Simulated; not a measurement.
# In2Li2O4, PBE: a self-consistent calculation at fixed positions

Program: an electronic-structure code (development build), plane waves with its own PAW datasets. The cell matches entry 1538284 of the Crystallography Open Database, at 1.029 times its volume per atom.

## Input

Lengths are in Å, energies in eV and positions fractional. Keys for the starting density, mixing and convergence are left out.

```yaml
crystal:
  lattice:
    - [0.0, 4.419788, 0.0]
    - [4.419788, 0.0, 0.0]
    - [2.209894, 2.209894, -4.718613]
  atoms:
    - { symbol: In, position: [0.0, 0.0, 0.0] }
    - { symbol: In, position: [0.75, 0.25, 0.5] }
    - { symbol: Li, position: [0.5, 0.5, 0.0] }
    - { symbol: Li, position: [0.25, 0.75, 0.5] }
    - { symbol: O, position: [0.25, 0.25, 0.5] }
    - { symbol: O, position: [0.0, 0.5, 0.0] }
    - { symbol: O, position: [0.5, 0.0, 0.0] }
    - { symbol: O, position: [0.75, 0.75, 0.5] }
kpoints:
  mp_grid: { grid: [5, 5, 4], shift: [0.5, 0.5, 0.0] }
magnetization:
  spin_polarized: false
scf:
  occupations: { method: fermi_dirac }
  lower_state_search: "off"
hamiltonian:
  pseudopotentials: { kind: paw }
  xc: pbe
basis:
  ecutwfc: 420
```

## Result

- Free energy: -13878.1819 eV per cell, -1734.7727 eV per atom (its zero depends on the PAW datasets)
- Energy extrapolated to zero smearing: -13878.1819 eV per cell
- Valence electrons: 56
- k-points at the start of the run: 33
- Spin: not polarised

Electrons near each atom are the smooth valence density's integral over a sphere (radii in Å: In 1.40, Li 1.40, O 0.95). The spheres may overlap, only waves up to 11 Å⁻¹ are summed, and the values aren't ionic charges.

| Atom | Electrons |
|---|---|
| In 1 | 11.48 |
| In 2 | 11.48 |
| Li 3 | 2.94 |
| Li 4 | 2.94 |
| O 5 | 5.62 |
| O 6 | 5.62 |
| O 7 | 5.62 |
| O 8 | 5.62 |

Long-wave Fourier components of the smooth valence density, as its integral over the cell times exp(-iG·r), in electrons:

| h k l | d, Å | Re | Im |
|---|---|---|---|
| 0 1 0 | 4.003 | 6.98 | -6.98 |
| 0 1 1 | 4.003 | 6.98 | 6.98 |
| 1 0 0 | 4.003 | 6.98 | 6.98 |
| 1 0 1 | 4.003 | 6.98 | -6.98 |
| 1 1 0 | 2.606 | 0.44 | 0.00 |
| 1 1 2 | 2.606 | 0.44 | 0.00 |
| 1 -1 1 | 2.606 | 0.44 | 0.00 |
| 1 -1 -1 | 2.606 | 0.44 | 0.00 |
| 0 1 2 | 2.563 | 4.75 | -4.75 |
| 0 1 -1 | 2.563 | 4.75 | 4.75 |
| 1 0 2 | 2.563 | 4.75 | 4.75 |
| 1 0 -1 | 2.563 | 4.75 | -4.75 |
| 0 0 2 | 2.359 | 30.0 | 0.00 |
| 0 2 1 | 2.210 | 27.9 | 0.00 |

This state isn't known to be the ground state.
